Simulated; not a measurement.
# Sn2As4Zn2, a composed functional: a self-consistent calculation at fixed positions

Program: an electronic-structure code (development build), plane waves with its own PAW datasets. The cell is a known structure type with other elements put in, at an estimated volume, with no exact symmetry. It was generated, and needn't be a real material.

## Input

Lengths are in Å, energies in eV and positions fractional. Keys for the starting density, mixing and convergence are left out.

```yaml
crystal:
  lattice:
    - [-0.10302384, 5.88128205, 0.0896758]
    - [5.79498975, -0.10302384, -0.07656646]
    - [2.92255042, 2.7994543, -5.88609673]
  atoms:
    - { symbol: Sn, position: [0.516057, 0.497073, 0.010541] }
    - { symbol: Sn, position: [0.240772, 0.768324, 0.507904] }
    - { symbol: As, position: [0.358997, 0.351127, 0.769154] }
    - { symbol: As, position: [0.623389, 0.096376, 0.277299] }
    - { symbol: As, position: [0.886473, 0.893284, 0.751975] }
    - { symbol: As, position: [0.07924, 0.624736, 0.265228] }
    - { symbol: Zn, position: [0.990369, 0.996493, 0.014437] }
    - { symbol: Zn, position: [0.743033, 0.242188, 0.510499] }
kpoints:
  mp_grid: { grid: [4, 4, 3], shift: [0.0, 0.5, 0.0] }
magnetization:
  spin_polarized: false
scf:
  occupations: { method: fermi_dirac, width: 0.0532 }
  lower_state_search: "off"
hamiltonian:
  pseudopotentials: { kind: paw }
  xc: { exchange: { rpw86: 0.44, pbe: 0.56 }, correlation: pbe }
basis:
  ecutwfc: 420
```

## Result

- Free energy: -38238.2324 eV per cell, -4779.7791 eV per atom (its zero depends on the PAW datasets)
- Energy extrapolated to zero smearing: -38238.2324 eV per cell
- Valence electrons: 112
- k-points at the start of the run: 24
- Spin: not polarised

Electrons near each atom are the smooth valence density's integral over a sphere (radii in Å: Sn 1.40, As 1.40, Zn 1.40). The spheres may overlap, only waves up to 11 Å⁻¹ are summed, and the values aren't ionic charges.

| Atom | Electrons |
|---|---|
| Sn 1 | 12.29 |
| Sn 2 | 12.44 |
| As 3 | 14.13 |
| As 4 | 14.29 |
| As 5 | 14.25 |
| As 6 | 14.11 |
| Zn 7 | 11.45 |
| Zn 8 | 11.38 |

Long-wave Fourier components of the smooth valence density, as its integral over the cell times exp(-iG·r), in electrons:

| h k l | d, Å | Re | Im |
|---|---|---|---|
| 0 0 1 | 5.889 | -1.81 | -0.29 |
| 1 0 0 | 5.322 | 3.11 | 2.22 |
| 0 1 1 | 5.250 | -0.11 | -0.48 |
| 1 0 1 | 5.197 | 2.88 | -0.24 |
| 0 1 0 | 5.145 | 4.88 | 0.17 |
| 1 -1 0 | 4.198 | 0.70 | -3.97 |
| 1 1 1 | 4.055 | 0.05 | 2.54 |
| 1 -1 -1 | 3.485 | 41.6 | -40.1 |
| 1 -1 1 | 3.356 | 38.5 | 40.6 |
| 1 1 0 | 3.344 | 29.7 | 42.4 |
| 1 1 2 | 3.336 | 32.4 | -47.1 |
| 1 0 -1 | 3.310 | -3.76 | 0.23 |
| 0 1 2 | 3.289 | 0.63 | -0.45 |
| 1 0 2 | 3.221 | -2.45 | -2.07 |

This state isn't known to be the ground state.
